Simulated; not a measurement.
# BaPd2As2, a composed functional: a self-consistent calculation at fixed positions

Program: an electronic-structure code (development build), plane waves with its own PAW datasets. The cell is a known structure type with other elements put in, at an estimated volume. It was generated, and needn't be a real material.

## Input

Lengths are in Å, energies in eV and positions fractional. Keys for the starting density, mixing and convergence are left out.

```yaml
crystal:
  lattice:
    - [0.0, 4.508114, 0.0]
    - [4.508114, 0.0, 0.0]
    - [2.254057, 2.254057, -5.32217]
  atoms:
    - { symbol: Ba, position: [0.0, 0.0, 0.0] }
    - { symbol: Pd, position: [0.75, 0.25, 0.5] }
    - { symbol: Pd, position: [0.25, 0.75, 0.5] }
    - { symbol: As, position: [0.3842, 0.3842, 0.2316] }
    - { symbol: As, position: [0.6158, 0.6158, 0.7684] }
kpoints:
  mp_grid: { grid: [4, 4, 4], shift: [0.0, 0.0, 0.5] }
magnetization:
  spin_polarized: false
scf:
  occupations: { method: fermi_dirac, width: 0.0153 }
  lower_state_search: "off"
hamiltonian:
  pseudopotentials: { kind: paw }
  xc: { exchange: pbe, correlation: lyp }
basis:
  ecutwfc: 420
```

## Result

- Free energy: -29599.7054 eV per cell, -5919.9411 eV per atom (its zero depends on the PAW datasets)
- Energy extrapolated to zero smearing: -29599.7027 eV per cell
- Valence electrons: 76
- k-points at the start of the run: 11
- Spin: not polarised

Electrons near each atom are the smooth valence density's integral over a sphere (radii in Å: Ba 1.40, Pd 1.40, As 1.40). The spheres may overlap, only waves up to 11 Å⁻¹ are summed, and the values aren't ionic charges.

| Atom | Electrons |
|---|---|
| Ba 1 | 7.42 |
| Pd 2 | 17.25 |
| Pd 3 | 17.25 |
| As 4 | 14.15 |
| As 5 | 14.15 |

Long-wave Fourier components of the smooth valence density, as its integral over the cell times exp(-iG·r), in electrons:

| h k l | d, Å | Re | Im |
|---|---|---|---|
| 0 0 1 | 5.322 | -21.3 | 0.00 |
| 0 1 0 | 4.151 | -12.4 | 0.00 |
| 0 1 1 | 4.151 | -12.4 | 0.00 |
| 1 0 0 | 4.151 | -12.4 | 0.00 |
| 1 0 1 | 4.151 | -12.4 | 0.00 |
| 1 1 1 | 3.188 | 0.20 | 0.00 |
| 1 -1 0 | 3.188 | 0.20 | 0.00 |
| 0 1 2 | 2.788 | 13.9 | 0.00 |
| 0 1 -1 | 2.788 | 13.9 | 0.00 |
| 1 0 2 | 2.788 | 13.9 | 0.00 |
| 1 0 -1 | 2.788 | 13.9 | 0.00 |
| 1 1 0 | 2.735 | 26.6 | 0.00 |
| 1 1 2 | 2.735 | 26.6 | 0.00 |
| 1 -1 1 | 2.735 | 26.6 | 0.00 |

This state isn't known to be the ground state.
